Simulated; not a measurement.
# Br4Zn2, r2SCAN: a self-consistent calculation at fixed positions

Program: an electronic-structure code (development build), plane waves with its own PAW datasets. The cell is a crystal's, with a point defect. It was generated, and needn't be a real material.

## Input

Lengths are in Å, energies in eV and positions fractional. Keys for the starting density, mixing and convergence are left out.

```yaml
crystal:
  lattice:
    - [5.957363, 3.481339, 0.032161]
    - [-1.967173, 3.449097, 0.025652]
    - [1.990971, 1.210618, 6.32153]
  atoms:
    - { symbol: Br, position: [0.005177, 0.985402, 0.007322] }
    - { symbol: Zn, position: [0.481333, 0.488901, 0.015245] }
    - { symbol: Br, position: [0.231084, 0.476224, 0.74392] }
    - { symbol: Br, position: [0.752409, 0.016078, 0.752349] }
    - { symbol: Br, position: [0.261161, 0.024009, 0.255347] }
    - { symbol: Zn, position: [0.737942, 0.521786, 0.250536] }
kpoints:
  mp_grid: { grid: [3, 5, 3], shift: [0.0, 0.0, 0.0] }
magnetization:
  spin_polarized: false
scf:
  occupations: { method: fermi_dirac }
  lower_state_search: "off"
hamiltonian:
  pseudopotentials: { kind: paw }
  xc: r2scan
basis:
  ecutwfc: 500
```

## Result

- Free energy: -17822.4942 eV per cell, -2970.4157 eV per atom (its zero depends on the PAW datasets)
- Energy extrapolated to zero smearing: -17822.4261 eV per cell
- Valence electrons: 52
- k-points at the start of the run: 23
- Spin: not polarised

Electrons near each atom are the smooth valence density's integral over a sphere (radii in Å: Br 1.40, Zn 1.40). The spheres may overlap, only waves up to 11 Å⁻¹ are summed, and the values aren't ionic charges.

| Atom | Electrons |
|---|---|
| Br 1 | 6.02 |
| Zn 2 | 10.78 |
| Br 3 | 6.01 |
| Br 4 | 5.97 |
| Br 5 | 6.02 |
| Zn 6 | 10.76 |

Long-wave Fourier components of the smooth valence density, as its integral over the cell times exp(-iG·r), in electrons:

| h k l | d, Å | Re | Im |
|---|---|---|---|
| 1 0 0 | 6.463 | -5.48 | 3.58 |
| 0 0 1 | 6.310 | 16.0 | -6.23 |
| 1 0 1 | 5.600 | -0.06 | 1.77 |
| 0 1 0 | 3.970 | -10.4 | -0.70 |
| 1 0 -1 | 3.886 | -10.3 | -3.01 |
| 2 0 1 | 3.399 | 12.2 | 6.20 |
| 1 1 0 | 3.391 | 10.3 | -3.51 |
| 0 1 1 | 3.380 | -3.83 | 5.79 |
| 1 -1 0 | 3.375 | 14.1 | -5.19 |
| 0 1 -1 | 3.341 | -6.83 | -6.33 |
| 1 0 2 | 3.332 | -5.06 | -5.34 |
| 1 1 1 | 3.264 | -6.39 | 1.59 |
| 2 0 0 | 3.232 | -6.53 | 0.39 |
| 1 -1 1 | 3.215 | -6.33 | -3.29 |

This state isn't known to be the ground state.
